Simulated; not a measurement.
# Bi4I4S4, a composed functional: a self-consistent calculation at fixed positions

Program: an electronic-structure code (development build), plane waves with its own PAW datasets. The cell is a slab in vacuum. It was generated, and needn't be a real material.

## Input

Lengths are in Å, energies in eV and positions fractional. Keys for the starting density, mixing and convergence are left out.

```yaml
crystal:
  lattice:
    - [10.168927, 0.0, 0.0]
    - [-0.039539, 4.14654, 0.0]
    - [0.0, 0.0, 17.730365]
  atoms:
    - { symbol: Bi, position: [0.129127, 0.215788, 0.181872] }
    - { symbol: Bi, position: [0.88365, 0.73935, 0.062429] }
    - { symbol: Bi, position: [0.37655, 0.214807, 0.420793] }
    - { symbol: Bi, position: [0.621609, 0.742432, 0.293963] }
    - { symbol: I, position: [0.823337, 0.205224, 0.346303] }
    - { symbol: I, position: [0.188034, 0.743198, 0.365107] }
    - { symbol: I, position: [0.684495, 0.239403, 0.103588] }
    - { symbol: I, position: [0.316125, 0.747947, 0.12743] }
    - { symbol: S, position: [0.038785, 0.247734, 0.035356] }
    - { symbol: S, position: [0.972642, 0.727703, 0.203956] }
    - { symbol: S, position: [0.455153, 0.24842, 0.280948] }
    - { symbol: S, position: [0.548557, 0.738541, 0.433069] }
kpoints:
  mp_grid: { grid: [2, 4, 1], shift: [0.5, 0.0, 0.0] }
magnetization:
  spin_polarized: false
scf:
  occupations: { method: fermi_dirac }
  lower_state_search: "off"
hamiltonian:
  pseudopotentials: { kind: paw }
  xc: { exchange: { pbe: 0.35, slater: 0.65 }, correlation: pbe }
basis:
  ecutwfc: 420
```

## Result

- Free energy: -81491.4220 eV per cell, -6790.9518 eV per atom (its zero depends on the PAW datasets)
- Energy extrapolated to zero smearing: -81491.4209 eV per cell
- Valence electrons: 152
- k-points at the start of the run: 4
- Spin: not polarised

Electrons near each atom are the smooth valence density's integral over a sphere (radii in Å: Bi 1.40, I 1.40, S 1.32). The spheres may overlap, only waves up to 11 Å⁻¹ are summed, and the values aren't ionic charges.

| Atom | Electrons |
|---|---|
| Bi 1 | 12.72 |
| Bi 2 | 12.76 |
| Bi 3 | 12.75 |
| Bi 4 | 12.72 |
| I 5 | 15.07 |
| I 6 | 15.08 |
| I 7 | 15.09 |
| I 8 | 15.09 |
| S 9 | 5.23 |
| S 10 | 5.25 |
| S 11 | 5.24 |
| S 12 | 5.24 |

Long-wave Fourier components of the smooth valence density, as its integral over the cell times exp(-iG·r), in electrons:

| h k l | d, Å | Re | Im |
|---|---|---|---|
| 0 0 1 | 17.730 | 8.05 | -103 |
| 1 0 0 | 10.168 | 0.54 | -1.60 |
| 0 0 2 | 8.865 | -8.35 | -1.09 |
| 1 0 1 | 8.821 | 17.3 | 11.5 |
| 1 0 -1 | 8.821 | 21.6 | 9.98 |
| 1 0 2 | 6.682 | 2.95 | -11.1 |
| 1 0 -2 | 6.682 | -1.10 | 13.7 |
| 0 0 3 | 5.910 | 12.4 | -47.5 |
| 1 0 3 | 5.110 | 1.90 | 22.9 |
| 1 0 -3 | 5.110 | 9.39 | 18.9 |
| 2 0 0 | 5.084 | -20.0 | 0.61 |
| 2 0 1 | 4.887 | -7.21 | 14.2 |
| 2 0 -1 | 4.887 | 4.91 | -17.6 |
| 0 0 4 | 4.433 | -41.1 | -15.8 |

This state isn't known to be the ground state.
